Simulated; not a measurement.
# Nd4Fe4Si8, revPBE: a self-consistent calculation at fixed positions

Program: an electronic-structure code (development build), plane waves with its own PAW datasets. The cell is a slab in vacuum. It was generated, and needn't be a real material.

## Input

Lengths are in Å, energies in eV and positions fractional. Keys for the starting density, mixing and convergence are left out.

```yaml
crystal:
  lattice:
    - [4.088289, 0.0, 0.0]
    - [-0.514944, -8.826365, 0.0]
    - [0.0, 0.0, 24.7116189]
  atoms:
    - { symbol: Nd, position: [0.730889, 0.883459, 0.45101223] }
    - { symbol: Nd, position: [0.675252, 0.986361, 0.61406724] }
    - { symbol: Nd, position: [0.238334, 0.259524, 0.41534814] }
    - { symbol: Nd, position: [0.156103, 0.38567, 0.58164187] }
    - { symbol: Fe, position: [0.750646, 0.539446, 0.39722769] }
    - { symbol: Fe, position: [0.671187, 0.649301, 0.55566081] }
    - { symbol: Fe, position: [0.19917, 0.60436, 0.47325401] }
    - { symbol: Fe, position: [0.173557, 0.718962, 0.64023891] }
    - { symbol: Si, position: [0.747243, 0.085643, 0.34396775] }
    - { symbol: Si, position: [0.720924, 0.200756, 0.50862223] }
    - { symbol: Si, position: [0.235902, 0.94115, 0.35777874] }
    - { symbol: Si, position: [0.196403, 0.045301, 0.52337136] }
    - { symbol: Si, position: [0.703481, 0.446384, 0.48943685] }
    - { symbol: Si, position: [0.633268, 0.578152, 0.65603225] }
    - { symbol: Si, position: [0.228181, 0.68143, 0.37894067] }
    - { symbol: Si, position: [0.195826, 0.787163, 0.54552032] }
kpoints:
  mp_grid: { grid: [5, 2, 1], shift: [0.5, 0.5, 0.0] }
magnetization:
  spin_polarized: false
scf:
  occupations: { method: methfessel_paxton, width: 0.085 }
  lower_state_search: "off"
hamiltonian:
  pseudopotentials: { kind: paw }
  xc: revpbe
efield:
  axis: 3
  dipole_correction: true
  amplitude: -0.287
basis:
  ecutwfc: 420
```

## Result

- Free energy: -52385.3049 eV per cell, -3274.0816 eV per atom (its zero depends on the PAW datasets)
- Energy extrapolated to zero smearing: -52385.3046 eV per cell
- Valence electrons: 152
- k-points at the start of the run: 5
- Spin: not polarised

Electrons near each atom are the smooth valence density's integral over a sphere (radii in Å: Nd 1.40, Fe 1.40, Si 1.40). The spheres may overlap, only waves up to 11 Å⁻¹ are summed, and the values aren't ionic charges.

| Atom | Electrons |
|---|---|
| Nd 1 | 11.52 |
| Nd 2 | 11.51 |
| Nd 3 | 11.50 |
| Nd 4 | 11.51 |
| Fe 5 | 15.54 |
| Fe 6 | 15.72 |
| Fe 7 | 15.70 |
| Fe 8 | 15.53 |
| Si 9 | 3.16 |
| Si 10 | 3.55 |
| Si 11 | 3.35 |
| Si 12 | 3.48 |
| Si 13 | 3.67 |
| Si 14 | 3.17 |
| Si 15 | 3.39 |
| Si 16 | 3.66 |

Long-wave Fourier components of the smooth valence density, as the integral over the cell of the density times exp(-iG·r), in electrons:

| h k l | d, Å | Re | Im |
|---|---|---|---|
| 0 0 1 | 24.712 | -126 | 6.09 |
| 0 0 2 | 12.356 | 64.7 | -6.17 |
| 0 1 0 | 8.826 | -23.9 | 31.6 |
| 0 1 1 | 8.312 | 9.12 | -24.0 |
| 0 1 -1 | 8.312 | 34.9 | -26.1 |
| 0 0 3 | 8.237 | -3.27 | -0.77 |
| 0 1 2 | 7.182 | -0.56 | 6.58 |
| 0 1 -2 | 7.182 | -32.5 | 14.2 |
| 0 0 4 | 6.178 | -30.5 | 9.88 |
| 0 1 3 | 6.022 | 0.81 | 7.56 |
| 0 1 -3 | 6.022 | 16.2 | -4.52 |
| 0 1 4 | 5.061 | -4.68 | -6.42 |
| 0 1 -4 | 5.061 | 4.85 | 0.26 |
| 0 0 5 | 4.942 | 32.5 | -14.4 |

This state isn't known to be the ground state. Spin polarisation was switched off, and a magnetic state may lie much lower.
